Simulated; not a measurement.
# YPd2Sn, r2SCAN: a self-consistent calculation at fixed positions

Program: an electronic-structure code (development build), plane waves with its own PAW datasets. The cell is strained, with displaced atoms. It was generated, and needn't be a real material.

## Input

Lengths are in Å, energies in eV and positions fractional. Keys for the starting density, mixing and convergence are left out.

```yaml
crystal:
  lattice:
    - [0.051526, 3.451647, 3.427833]
    - [3.386773, 0.018114, 3.461245]
    - [3.354359, 3.452646, 0.050527]
  atoms:
    - { symbol: "Y", position: [0.530661, 0.431413, 0.526964] }
    - { symbol: Pd, position: [0.179492, 0.290004, 0.287291] }
    - { symbol: Pd, position: [0.700019, 0.699396, 0.872385] }
    - { symbol: Sn, position: [0.077857, 0.932364, 0.996608] }
kpoints:
  mp_grid: { grid: [5, 5, 5], shift: [0.5, 0.0, 0.5] }
magnetization:
  spin_polarized: false
scf:
  occupations: { method: fermi_dirac, width: 0.1008 }
  lower_state_search: "off"
hamiltonian:
  pseudopotentials: { kind: paw }
  xc: r2scan
basis:
  ecutwfc: 500
```

## Result

- Free energy: -23872.4993 eV per cell, -5968.1248 eV per atom (its zero depends on the PAW datasets)
- Energy extrapolated to zero smearing: -23872.4685 eV per cell
- Valence electrons: 61
- k-points at the start of the run: 63
- Spin: not polarised

Electrons near each atom are the smooth valence density's integral over a sphere (radii in Å: Y 1.40, Pd 1.40, Sn 1.40). The spheres may overlap, only waves up to 11 Å⁻¹ are summed, and the values aren't ionic charges.

| Atom | Electrons |
|---|---|
| Y 1 | 9.03 |
| Pd 2 | 17.45 |
| Pd 3 | 17.48 |
| Sn 4 | 12.43 |

Long-wave Fourier components of the smooth valence density, as the integral over the cell of the density times exp(-iG·r), in electrons:

| h k l | d, Å | Re | Im |
|---|---|---|---|
| 1 1 1 | 3.974 | 1.84 | -0.79 |
| 0 1 0 | 3.947 | -4.96 | 0.97 |
| 0 0 1 | 3.896 | 9.66 | -2.19 |
| 1 0 0 | 3.894 | 3.74 | -2.66 |
| 1 0 1 | 3.443 | -10.4 | -3.30 |
| 1 1 0 | 3.418 | -8.08 | -9.25 |
| 0 1 1 | 3.344 | -8.84 | 16.9 |
| 2 1 1 | 2.432 | 27.8 | 1.63 |
| 1 2 1 | 2.421 | 28.1 | 3.28 |
| 0 1 -1 | 2.420 | 23.2 | 13.0 |
| 1 1 2 | 2.405 | 25.3 | -10.6 |
| 1 -1 0 | 2.392 | 23.7 | -1.34 |
| 1 0 -1 | 2.361 | 20.8 | 10.8 |
| 2 1 2 | 2.080 | 7.57 | -2.99 |

This state isn't known to be the ground state.
